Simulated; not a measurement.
# Br2Cu2H2, PBE with spin-orbit coupling: a self-consistent calculation at fixed positions

Program: an electronic-structure code (development build), plane waves with its own PAW datasets. The cell is a known structure type with other elements put in, at an estimated volume. It was generated, and needn't be a real material.

## Input

Lengths are in Å, energies in eV and positions fractional. Keys for the starting density, mixing and convergence are left out.

```yaml
crystal:
  lattice:
    - [4.00705063, 0.0, 0.0]
    - [0.0, 4.00705063, 0.0]
    - [0.0, 0.0, 6.60059904]
  atoms:
    - { symbol: Br, position: [0.25, 0.25, 0.6526] }
    - { symbol: Br, position: [0.75, 0.75, 0.3474] }
    - { symbol: Cu, position: [0.25, 0.25, 0.2091], spin: 1, spin_axis: [0.0, 0.0, 1.0] }
    - { symbol: Cu, position: [0.75, 0.75, 0.7909], spin: 1, spin_axis: [0.0, 0.0, 1.0] }
    - { symbol: H, position: [0.75, 0.25, 0.0] }
    - { symbol: H, position: [0.25, 0.75, 0.0] }
kpoints:
  mp_grid: { grid: [5, 5, 3], shift: [0.5, 0.5, 0.0] }
magnetization:
  noncollinear: true
  spin_orbit: true
scf:
  occupations: { method: fermi_dirac, width: 0.0194 }
hamiltonian:
  pseudopotentials: { kind: paw_fr }
  xc: pbe
basis:
  ecutwfc: 420
```

## Result

- Free energy: -18845.6608 eV per cell, -3140.9435 eV per atom (its zero depends on the PAW datasets)
- Energy extrapolated to zero smearing: -18845.6581 eV per cell
- Valence electrons: 54
- k-points at the start of the run: 12
- Spin: spinor wavefunctions
- Total spin moment of the cell: about (0.0, 0.0, 0.3) μB

Electrons near each atom are the smooth valence density's integral over a sphere (radii in Å: Br 1.40, Cu 1.40, H 0.66). The spheres may overlap, only waves up to 11 Å⁻¹ are summed, and the values aren't ionic charges. The spin moments are the program's own, under a smooth weight round each atom that overlaps its neighbours', so an atom can show some of a neighbour's spin and they needn't add up to the total.

| Atom | Electrons | Spin moment (x, y, z), μB |
|---|---|---|
| Br 1 | 5.93 | 0.00, 0.00, 0.03 |
| Br 2 | 5.93 | 0.00, 0.00, 0.03 |
| Cu 3 | 17.77 | 0.00, 0.00, 0.04 |
| Cu 4 | 17.77 | 0.00, 0.00, 0.04 |
| H 5 | 0.48 | 0.00, 0.00, 0.05 |
| H 6 | 0.48 | 0.00, 0.00, 0.05 |

Long-wave Fourier components of the smooth valence density, as its integral over the cell times exp(-iG·r), in electrons:

| h k l | d, Å | Re | Im |
|---|---|---|---|
| 0 0 1 | 6.601 | 4.12 | 0.00 |
| 0 1 1 | 3.425 | -23.7 | 0.00 |
| 0 1 -1 | 3.425 | 23.7 | 0.00 |
| 1 0 1 | 3.425 | -23.7 | 0.00 |
| 1 0 -1 | 3.425 | 23.7 | 0.00 |
| 0 0 2 | 3.300 | -27.2 | 0.00 |
| 1 1 0 | 2.833 | -32.1 | 0.00 |
| 1 -1 0 | 2.833 | 32.1 | 0.00 |
| 1 1 1 | 2.604 | -3.45 | 0.00 |
| 1 1 -1 | 2.604 | -3.45 | 0.00 |
| 1 -1 1 | 2.604 | 3.45 | 0.00 |
| 1 -1 -1 | 2.604 | 3.45 | 0.00 |
| 0 1 2 | 2.547 | -16.8 | 0.00 |
| 0 1 -2 | 2.547 | 16.8 | 0.00 |

A later search on this cell and these settings reached a state 1.0 meV per atom lower, so the state above isn't the ground state.
